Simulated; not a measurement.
# SrFe2As2, PBE with spin-orbit coupling: a self-consistent calculation at fixed positions

Program: an electronic-structure code (development build), plane waves with its own PAW datasets. The cell is strained, with displaced atoms. It was generated, and needn't be a real material.

## Input

Lengths are in Å, energies in eV and positions fractional. Keys for the starting density, mixing and convergence are left out.

```yaml
crystal:
  lattice:
    - [-2.854035, 2.843352, 0.005378]
    - [0.002168, 2.857531, 6.286854]
    - [2.828256, 2.817289, 0.01904]
  atoms:
    - { symbol: Sr, position: [0.996733, 0.995004, 0.009515] }
    - { symbol: Fe, position: [0.739371, 0.494382, 0.228363] }
    - { symbol: Fe, position: [0.254888, 0.491692, 0.713035] }
    - { symbol: As, position: [0.669943, 0.738144, 0.651541] }
    - { symbol: As, position: [0.360732, 0.281827, 0.33051] }
kpoints:
  mp_grid: { grid: [5, 3, 5], shift: [0.0, 0.5, 0.0] }
magnetization:
  noncollinear: true
  spin_orbit: true
scf:
  occupations: { method: fermi_dirac, width: 0.1206 }
hamiltonian:
  pseudopotentials: { kind: paw_fr }
  xc: pbe
basis:
  ecutwfc: 420
```

## Result

- Free energy: -22220.6221 eV per cell, -4444.1244 eV per atom (its zero depends on the PAW datasets)
- Energy extrapolated to zero smearing: -22220.4775 eV per cell
- Valence electrons: 72
- k-points at the start of the run: 38
- Spin: spinor wavefunctions, with every site's spin moment under 0.01 μB

Electrons near each atom are the smooth valence density's integral over a sphere (radii in Å: Sr 1.40, Fe 1.40, As 1.40). The spheres may overlap, only waves up to 11 Å⁻¹ are summed, and the values aren't ionic charges.

| Atom | Electrons |
|---|---|
| Sr 1 | 8.03 |
| Fe 2 | 15.68 |
| Fe 3 | 15.67 |
| As 4 | 14.17 |
| As 5 | 14.31 |

Long-wave Fourier components of the smooth valence density, as its integral over the cell times exp(-iG·r), in electrons:

| h k l | d, Å | Re | Im |
|---|---|---|---|
| 0 1 0 | 6.274 | -25.1 | -0.80 |
| 1 1 0 | 3.839 | -9.98 | 3.10 |
| 1 0 0 | 3.833 | -8.33 | 1.36 |
| 0 1 1 | 3.814 | -10.4 | 0.26 |
| 0 0 1 | 3.794 | -7.61 | -1.28 |
| 0 2 0 | 3.137 | 8.29 | 4.88 |
| 1 2 0 | 2.906 | 18.4 | -3.03 |
| 0 2 1 | 2.902 | 17.5 | -1.41 |
| 1 -1 0 | 2.898 | 23.2 | -0.66 |
| 0 1 -1 | 2.874 | 22.8 | -1.83 |
| 1 0 -1 | 2.841 | 1.74 | 1.04 |
| 1 1 1 | 2.830 | 1.43 | -7.37 |
| 1 -1 -1 | 2.593 | 22.3 | -3.97 |
| 1 2 1 | 2.588 | 26.2 | 5.65 |

A later search on this cell and these settings reached a state 76 meV per atom lower, so the state above isn't the ground state.
